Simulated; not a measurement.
# C2H4F, LC-ωPBE: a self-consistent calculation at fixed positions

Program: an electronic-structure code (development build), plane waves with its own PAW datasets. The system is an isolated atom, molecule or cluster in a periodic box.

## Input

Lengths are in Å, energies in eV and positions fractional. Keys for the starting density, mixing and convergence are left out.

```yaml
crystal:
  lattice:
    - [11.913702, 0.0, 0.0]
    - [0.0, 12.244349, 0.0]
    - [0.0, 0.0, 11.767079]
  atoms:
    - { symbol: C, position: [0.417616368, 0.543685856, 0.474234008], spin: 1.0 }
    - { symbol: C, position: [0.492346844, 0.456096268, 0.524538894] }
    - { symbol: H, position: [0.461873792, 0.62348604, 0.481355955] }
    - { symbol: H, position: [0.407226628, 0.53450503, 0.384300053] }
    - { symbol: H, position: [0.488416672, 0.464316595, 0.615699947] }
    - { symbol: H, position: [0.455691171, 0.37651396, 0.499430951] }
    - { symbol: F, position: [0.592773372, 0.461223768, 0.490388786] }
kpoints:
  mp_grid: { grid: [1, 1, 1], shift: [0, 0, 0] }
magnetization:
  spin_polarized: true
scf:
  occupations: { method: gaussian, width: 0.0424 }
hamiltonian:
  pseudopotentials: { kind: paw }
  xc: lc_wpbe
basis:
  ecutwfc: 420
```

## Result

- Free energy: -1374.1563 eV per cell, -196.3080 eV per atom (its zero depends on the PAW datasets)
- Valence electrons: 19
- k-points at the start of the run: 1
- Spin: collinear
- Total spin moment of the cell: about 1.0 μB

Electrons near each atom are the smooth valence density's integral over a sphere (radii in Å: C 1.06, H 0.66, F 0.96). The spheres may overlap, only waves up to 11 Å⁻¹ are summed, and the values aren't ionic charges. The spin moments are the program's own, from other spheres that don't overlap.

| Atom | Electrons | Spin moment, μB |
|---|---|---|
| C 1 | 4.25 | 0.18 |
| C 2 | 5.38 | 0.00 |
| H 3 | 0.85 | 0.00 |
| H 4 | 0.90 | 0.00 |
| H 5 | 0.92 | 0.00 |
| H 6 | 0.88 | 0.00 |
| F 7 | 6.98 | 0.02 |

Long-wave Fourier components of the smooth valence density, as its integral over the cell times exp(-iG·r), in electrons:

| h k l | d, Å | Re | Im |
|---|---|---|---|
| 0 1 0 | 12.244 | -17.4 | -1.67 |
| 1 0 0 | 11.914 | -16.5 | 0.66 |
| 0 0 1 | 11.767 | -17.9 | -0.57 |
| 1 1 0 | 8.539 | 16.6 | 0.73 |
| 1 -1 0 | 8.539 | 13.7 | -2.33 |
| 0 1 1 | 8.484 | 17.0 | 2.16 |
| 0 1 -1 | 8.484 | 15.8 | 1.12 |
| 1 0 1 | 8.372 | 15.2 | -0.54 |
| 1 0 -1 | 8.372 | 15.9 | -1.16 |
| 1 1 1 | 6.911 | -15.8 | -1.02 |
| 1 1 -1 | 6.911 | -15.4 | 0.00 |
| 1 -1 1 | 6.911 | -12.0 | 2.44 |
| 1 -1 -1 | 6.911 | -13.7 | 2.51 |
| 0 2 0 | 6.122 | 13.4 | 3.08 |

This state isn't known to be the ground state.
